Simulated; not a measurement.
# Au4Pb2Mo4, LDA: a self-consistent calculation at fixed positions

Program: an electronic-structure code (development build), plane waves with its own PAW datasets. The cell is a known structure type with other elements put in, at an estimated volume. It was generated, and needn't be a real material.

## Input

Lengths are in Å, energies in eV and positions fractional. Keys for the starting density, mixing and convergence are left out.

```yaml
crystal:
  lattice:
    - [7.32625451, 0.0, 0.0]
    - [0.0, 7.32625451, 0.0]
    - [0.0, 0.0, 3.62456664]
  atoms:
    - { symbol: Au, position: [0.3767, 0.8767, 0.0] }
    - { symbol: Au, position: [0.1233, 0.3767, 0.0] }
    - { symbol: Au, position: [0.6233, 0.1233, 0.0] }
    - { symbol: Au, position: [0.8767, 0.6233, 0.0] }
    - { symbol: Pb, position: [0.0, 0.0, 0.0] }
    - { symbol: Pb, position: [0.5, 0.5, 0.0] }
    - { symbol: Mo, position: [0.1778, 0.6778, 0.5] }
    - { symbol: Mo, position: [0.3222, 0.1778, 0.5] }
    - { symbol: Mo, position: [0.8222, 0.3222, 0.5] }
    - { symbol: Mo, position: [0.6778, 0.8222, 0.5] }
kpoints:
  mp_grid: { grid: [3, 3, 5], shift: [0.5, 0.5, 0.5] }
magnetization:
  spin_polarized: false
scf:
  occupations: { method: fermi_dirac }
  lower_state_search: "off"
hamiltonian:
  pseudopotentials: { kind: paw }
  xc: lda
basis:
  ecutwfc: 420
```

## Result

- Free energy: -94027.0887 eV per cell, -9402.7089 eV per atom (its zero depends on the PAW datasets)
- Energy extrapolated to zero smearing: -94026.8235 eV per cell
- Valence electrons: 160
- k-points at the start of the run: 9
- Spin: not polarised

Electrons near each atom are the smooth valence density's integral over a sphere (radii in Å: Au 1.40, Pb 1.40, Mo 1.40). The spheres may overlap, only waves up to 11 Å⁻¹ are summed, and the values aren't ionic charges.

| Atom | Electrons |
|---|---|
| Au 1 | 18.11 |
| Au 2 | 18.11 |
| Au 3 | 18.11 |
| Au 4 | 18.11 |
| Pb 5 | 12.10 |
| Pb 6 | 12.10 |
| Mo 7 | 12.35 |
| Mo 8 | 12.35 |
| Mo 9 | 12.35 |
| Mo 10 | 12.35 |

Long-wave Fourier components of the smooth valence density, as its integral over the cell times exp(-iG·r), in electrons:

| h k l | d, Å | Re | Im |
|---|---|---|---|
| 1 1 0 | 5.180 | -19.2 | 0.00 |
| 1 -1 0 | 5.180 | -19.2 | 0.00 |
| 0 2 0 | 3.663 | -3.55 | 0.00 |
| 2 0 0 | 3.663 | -3.55 | 0.00 |
| 0 0 1 | 3.625 | 35.3 | 0.00 |
| 1 2 0 | 3.276 | 11.5 | 0.00 |
| 1 -2 0 | 3.276 | -11.5 | 0.00 |
| 2 1 0 | 3.276 | -11.5 | 0.00 |
| 2 -1 0 | 3.276 | 11.5 | 0.00 |
| 1 1 1 | 2.970 | -2.97 | 0.00 |
| 1 1 -1 | 2.970 | -2.97 | 0.00 |
| 1 -1 1 | 2.970 | -2.97 | 0.00 |
| 1 -1 -1 | 2.970 | -2.97 | 0.00 |
| 2 2 0 | 2.590 | 22.4 | 0.00 |

This state isn't known to be the ground state.
